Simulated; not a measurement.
# O8Ni2Cr2, PBE +U: a self-consistent calculation at fixed positions

Program: an electronic-structure code (development build), plane waves with its own PAW datasets. The cell is a known structure type with other elements put in, at an estimated volume. It was generated, and needn't be a real material.

## Input

Lengths are in Å, energies in eV and positions fractional. Keys for the starting density, mixing and convergence are left out.

```yaml
crystal:
  lattice:
    - [0.0, 4.75989232, 0.0]
    - [4.75989232, 0.0, 0.0]
    - [2.37994666, 2.37994666, -5.15117997]
  atoms:
    - { symbol: O, position: [0.235, 0.345, 0.81], spin: 0.0 }
    - { symbol: O, position: [0.095, 0.205, 0.31], spin: 0.0 }
    - { symbol: O, position: [0.955, 0.845, 0.81], spin: 0.0 }
    - { symbol: O, position: [0.595, 0.485, 0.31], spin: 0.0 }
    - { symbol: O, position: [0.515, 0.905, 0.69], spin: 0.0 }
    - { symbol: O, position: [0.655, 0.045, 0.19], spin: 0.0 }
    - { symbol: O, position: [0.795, 0.405, 0.69], spin: 0.0 }
    - { symbol: O, position: [0.155, 0.765, 0.19], spin: 0.0 }
    - { symbol: Ni, position: [0.5, 0.5, 0.0], spin: 2.0 }
    - { symbol: Ni, position: [0.25, 0.75, 0.5], spin: -2.0 }
    - { symbol: Cr, position: [0.0, 0.0, 0.0], spin: 3.0 }
    - { symbol: Cr, position: [0.75, 0.25, 0.5], spin: -3.0 }
kpoints:
  mp_grid: { grid: [4, 4, 4], shift: [0.0, 0.0, 0.5] }
magnetization:
  spin_polarized: true
scf:
  occupations: { method: cold, width: 0.0128 }
hamiltonian:
  pseudopotentials: { kind: paw }
  xc: pbe
  hubbard:
    projectors: all-electron-ortho-atomic
    sites:
      - { species: Cr, l: d, u_eff: 4.95 }
      - { species: Ni, l: d, u_eff: 5.92 }
basis:
  ecutwfc: 420
```

## Result

- Free energy: -22953.4307 eV per cell, -1912.7859 eV per atom (its zero depends on the PAW datasets)
- Energy extrapolated to zero smearing: -22953.4307 eV per cell
- Valence electrons: 112
- k-points at the start of the run: 32 (the crystal's symmetry wasn't imposed)
- Spin: collinear
- Total spin moment of the cell: about 0.0 μB

Electrons near each atom are the smooth valence density's integral over a sphere (radii in Å: O 0.95, Ni 1.38, Cr 1.40). The spheres may overlap, only waves up to 11 Å⁻¹ are summed, and the values aren't ionic charges. The spin moments are the program's own, from other spheres that don't overlap.

| Atom | Electrons | Spin moment, μB |
|---|---|---|
| O 1 | 5.71 | 0.00 |
| O 2 | 5.71 | 0.00 |
| O 3 | 5.71 | 0.00 |
| O 4 | 5.71 | 0.00 |
| O 5 | 5.71 | 0.00 |
| O 6 | 5.71 | 0.00 |
| O 7 | 5.71 | 0.00 |
| O 8 | 5.71 | 0.00 |
| Ni 9 | 17.16 | 1.75 |
| Ni 10 | 17.16 | -1.75 |
| Cr 11 | 16.31 | -0.04 |
| Cr 12 | 16.31 | 0.04 |

Long-wave Fourier components of the smooth valence density, as the integral over the cell of the density times exp(-iG·r), in electrons:

| h k l | d, Å | Re | Im |
|---|---|---|---|
| 0 1 1 | 4.321 | -2.42 | -2.42 |
| 1 0 1 | 4.321 | -2.43 | 2.43 |
| 0 1 0 | 4.321 | -2.43 | 2.43 |
| 1 0 0 | 4.321 | -2.43 | -2.43 |
| 1 1 2 | 2.818 | 43.4 | 0.00 |
| 1 -1 1 | 2.818 | 43.4 | 0.00 |
| 1 -1 -1 | 2.818 | 43.4 | 0.00 |
| 1 1 0 | 2.818 | 43.4 | 0.00 |
| 0 1 2 | 2.785 | -0.13 | 0.13 |
| 1 0 2 | 2.785 | -0.13 | -0.13 |
| 0 1 -1 | 2.785 | -0.14 | -0.14 |
| 1 0 -1 | 2.785 | -0.10 | 0.10 |
| 0 0 2 | 2.576 | 18.2 | 0.00 |
| 0 2 1 | 2.380 | 21.6 | 0.00 |

This state isn't known to be the ground state.
